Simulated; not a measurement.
# Zn3H, r2SCAN: a self-consistent calculation at fixed positions

Program: an electronic-structure code (development build), plane waves with its own PAW datasets. The cell is a known structure type with other elements put in, then strained and with its atoms displaced. It was generated, and needn't be a real material.

## Input

Lengths are in Å, energies in eV and positions fractional. Keys for the starting density, mixing and convergence are left out.

```yaml
crystal:
  lattice:
    - [3.566651, -0.003295, -0.002138]
    - [-0.003295, 3.551529, 0.006786]
    - [-0.002138, 0.006786, 3.581667]
  atoms:
    - { symbol: Zn, position: [0.995518, 0.474624, 0.504648] }
    - { symbol: Zn, position: [0.495682, 0.006826, 0.491573] }
    - { symbol: Zn, position: [0.50019, 0.509439, 0.987819] }
    - { symbol: H, position: [0.992588, 0.018972, 0.002004] }
kpoints:
  mp_grid: { grid: [5, 5, 5], shift: [0.5, 0.5, 0.5] }
magnetization:
  spin_polarized: false
scf:
  occupations: { method: fermi_dirac, width: 0.0165 }
  lower_state_search: "off"
hamiltonian:
  pseudopotentials: { kind: paw }
  xc: r2scan
basis:
  ecutwfc: 500
```

## Result

- Free energy: -9990.5063 eV per cell, -2497.6266 eV per atom (its zero depends on the PAW datasets)
- Energy extrapolated to zero smearing: -9990.5045 eV per cell
- Valence electrons: 37
- k-points at the start of the run: 63
- Spin: not polarised

Electrons near each atom are the smooth valence density's integral over a sphere (radii in Å: Zn 1.40, H 0.66). The spheres may overlap, only waves up to 11 Å⁻¹ are summed, and the values aren't ionic charges.

| Atom | Electrons |
|---|---|
| Zn 1 | 11.58 |
| Zn 2 | 11.59 |
| Zn 3 | 11.57 |
| H 4 | 0.50 |

Long-wave Fourier components of the smooth valence density, as its integral over the cell times exp(-iG·r), in electrons:

| h k l | d, Å | Re | Im |
|---|---|---|---|
| 0 0 1 | 3.582 | -8.49 | 0.49 |
| 1 0 0 | 3.567 | -8.46 | 0.05 |
| 0 1 0 | 3.551 | -8.32 | -1.40 |
| 1 0 -1 | 2.529 | -6.99 | -0.01 |
| 0 1 1 | 2.527 | -7.09 | 0.71 |
| 1 0 1 | 2.526 | -7.02 | 0.06 |
| 1 -1 0 | 2.519 | -6.93 | 0.99 |
| 0 1 -1 | 2.517 | -7.03 | 3.14 |
| 1 1 0 | 2.514 | -6.87 | -1.79 |
| 1 -1 -1 | 2.064 | 19.9 | -0.60 |
| 1 1 1 | 2.060 | 19.8 | 1.33 |
| 1 -1 1 | 2.057 | 19.7 | 0.69 |
| 1 1 -1 | 2.056 | 19.7 | 0.04 |
| 0 0 2 | 1.791 | 17.5 | 1.14 |

This state isn't known to be the ground state.
